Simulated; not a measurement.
# Cs2Yb2Cd2Te6, a composed functional: a self-consistent calculation at fixed positions

Program: an electronic-structure code (development build), plane waves with its own PAW datasets. The cell is a known structure type with other elements put in, then strained and with its atoms displaced. It was generated, and needn't be a real material.

## Input

Lengths are in Å, energies in eV and positions fractional. Keys for the starting density, mixing and convergence are left out.

```yaml
crystal:
  lattice:
    - [4.338346, 0.012737, -0.020816]
    - [2.14491, -8.077755, 0.005845]
    - [0.055098, 0.022584, -11.567868]
  atoms:
    - { symbol: Cs, position: [0.735256, 0.51063, 0.74819] }
    - { symbol: Cs, position: [0.271939, 0.485858, 0.245339] }
    - { symbol: Yb, position: [0.994611, 0.996284, 0.002055] }
    - { symbol: Yb, position: [0.010086, 0.994698, 0.501295] }
    - { symbol: Cd, position: [0.458684, 0.082631, 0.749717] }
    - { symbol: Cd, position: [0.530826, 0.920705, 0.254322] }
    - { symbol: Te, position: [0.369383, 0.24279, 0.940277] }
    - { symbol: Te, position: [0.64324, 0.746952, 0.437931] }
    - { symbol: Te, position: [0.612655, 0.74691, 0.05391] }
    - { symbol: Te, position: [0.376918, 0.246412, 0.557075] }
    - { symbol: Te, position: [0.044393, 0.887865, 0.748509] }
    - { symbol: Te, position: [0.939164, 0.122244, 0.247331] }
kpoints:
  mp_grid: { grid: [4, 3, 2], shift: [0.5, 0.0, 0.5] }
magnetization:
  spin_polarized: false
scf:
  occupations: { method: fermi_dirac }
  lower_state_search: standard
hamiltonian:
  pseudopotentials: { kind: paw }
  xc: { exchange: r2scan, correlation: pbe }
basis:
  ecutwfc: 500
```

## Result

- Free energy: -97493.7547 eV per cell, -8124.4796 eV per atom (its zero depends on the PAW datasets)
- Energy extrapolated to zero smearing: -97493.5512 eV per cell
- Valence electrons: 202
- k-points at the start of the run: 12
- Spin: not polarised

Electrons near each atom are the smooth valence density's integral over a sphere (radii in Å: Cs 1.40, Yb 1.40, Cd 1.40, Te 1.40). The spheres may overlap, only waves up to 11 Å⁻¹ are summed, and the values aren't ionic charges.

| Atom | Electrons |
|---|---|
| Cs 1 | 6.71 |
| Cs 2 | 6.71 |
| Yb 3 | 21.97 |
| Yb 4 | 21.97 |
| Cd 5 | 19.03 |
| Cd 6 | 18.95 |
| Te 7 | 14.28 |
| Te 8 | 14.28 |
| Te 9 | 14.23 |
| Te 10 | 14.26 |
| Te 11 | 14.32 |
| Te 12 | 14.30 |

Long-wave Fourier components of the smooth valence density, as its integral over the cell times exp(-iG·r), in electrons:

| h k l | d, Å | Re | Im |
|---|---|---|---|
| 0 0 1 | 11.567 | -0.11 | -0.03 |
| 0 1 0 | 8.084 | 84.7 | 0.08 |
| 0 1 -1 | 6.638 | -18.1 | -1.21 |
| 0 1 1 | 6.614 | 17.7 | 0.51 |
| 0 0 2 | 5.784 | 7.66 | 0.15 |
| 0 1 -2 | 4.713 | 4.50 | 2.19 |
| 0 1 2 | 4.695 | 1.96 | 2.27 |
| 1 0 0 | 4.196 | -4.66 | -0.36 |
| 1 1 0 | 4.184 | -4.58 | -0.47 |
| 0 2 0 | 4.042 | 19.0 | -0.63 |
| 1 0 1 | 3.958 | 16.6 | 0.66 |
| 1 1 1 | 3.945 | -18.6 | -1.27 |
| 1 0 -1 | 3.932 | -18.0 | -0.52 |
| 1 1 -1 | 3.924 | 21.3 | 0.47 |

This state isn't known to be the ground state.
